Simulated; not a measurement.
# Fe2Cl2O2, a composed functional: a self-consistent calculation at fixed positions

Program: an electronic-structure code (development build), plane waves with its own PAW datasets. The cell is strained, with displaced atoms. It was generated, and needn't be a real material.

## Input

Lengths are in Å, energies in eV and positions fractional. Keys for the starting density, mixing and convergence are left out.

```yaml
crystal:
  lattice:
    - [3.851385, -0.016392, -0.119901]
    - [-0.03344, 7.696478, -0.237163]
    - [-0.105512, -0.102306, 3.383539]
  atoms:
    - { symbol: Fe, position: [0.974278, 0.112986, 0.508329], spin: 4.0 }
    - { symbol: Fe, position: [0.51795, 0.880954, 0.996341], spin: 4.0 }
    - { symbol: Cl, position: [0.039098, 0.295431, 0.06319] }
    - { symbol: Cl, position: [0.506361, 0.700414, 0.470475] }
    - { symbol: O, position: [0.018868, 0.893146, 0.972331] }
    - { symbol: O, position: [0.516219, 0.096127, 0.485715] }
kpoints:
  mp_grid: { grid: [3, 1, 3], shift: [0, 0, 0] }
magnetization:
  spin_polarized: true
scf:
  occupations: { method: fermi_dirac, width: 0.1289 }
hamiltonian:
  pseudopotentials: { kind: paw }
  xc:
    exchange: hjs_pbesol
    correlation: pbesol
    exx: { coeff: 0.18, omega: 0.196 }
basis:
  ecutwfc: 420
```

## Result

The hybrid ran on the mesh above. Its free energy and density were then corrected to a 5×3×5 mesh, by adding the change that a PBEsol run showed between the two meshes.

- Free energy: -12164.0326 eV per cell, -2027.3388 eV per atom (its zero depends on the PAW datasets)
- Valence electrons: 58
- k-points at the start of the run: 5
- Spin: collinear
- Total spin moment of the cell: about 10.5 μB

Electrons near each atom are the smooth valence density's integral over a sphere (radii in Å: Fe 1.40, Cl 1.28, O 0.95). The spheres may overlap, only waves up to 11 Å⁻¹ are summed, and the values aren't ionic charges. The spin moments are the program's own, from other spheres that don't overlap.

| Atom | Electrons | Spin moment, μB |
|---|---|---|
| Fe 1 | 15.93 | 3.60 |
| Fe 2 | 15.77 | 3.80 |
| Cl 3 | 6.37 | 0.22 |
| Cl 4 | 6.38 | 0.23 |
| O 5 | 5.67 | 0.48 |
| O 6 | 5.71 | 0.46 |

Long-wave Fourier components of the smooth valence density, as its integral over the cell times exp(-iG·r), in electrons:

| h k l | d, Å | Re | Im |
|---|---|---|---|
| 0 1 0 | 7.685 | 27.7 | 0.68 |
| 1 0 0 | 3.846 | -0.19 | 2.44 |
| 0 2 0 | 3.843 | -1.94 | 0.10 |
| 1 -1 0 | 3.455 | 0.31 | 20.4 |
| 1 1 0 | 3.423 | 0.08 | -15.0 |
| 0 0 1 | 3.374 | -0.30 | -1.06 |
| 0 1 -1 | 3.162 | 0.91 | 12.2 |
| 0 1 1 | 3.022 | -1.58 | 15.2 |
| 1 -2 0 | 2.734 | -1.61 | 10.5 |
| 1 2 0 | 2.703 | 2.07 | -8.68 |
| 1 0 -1 | 2.619 | -6.78 | -2.96 |
| 0 2 -1 | 2.616 | -0.78 | 29.5 |
| 0 3 0 | 2.562 | -10.3 | -0.80 |
| 1 1 -1 | 2.510 | -11.1 | -2.34 |

This state isn't known to be the ground state.
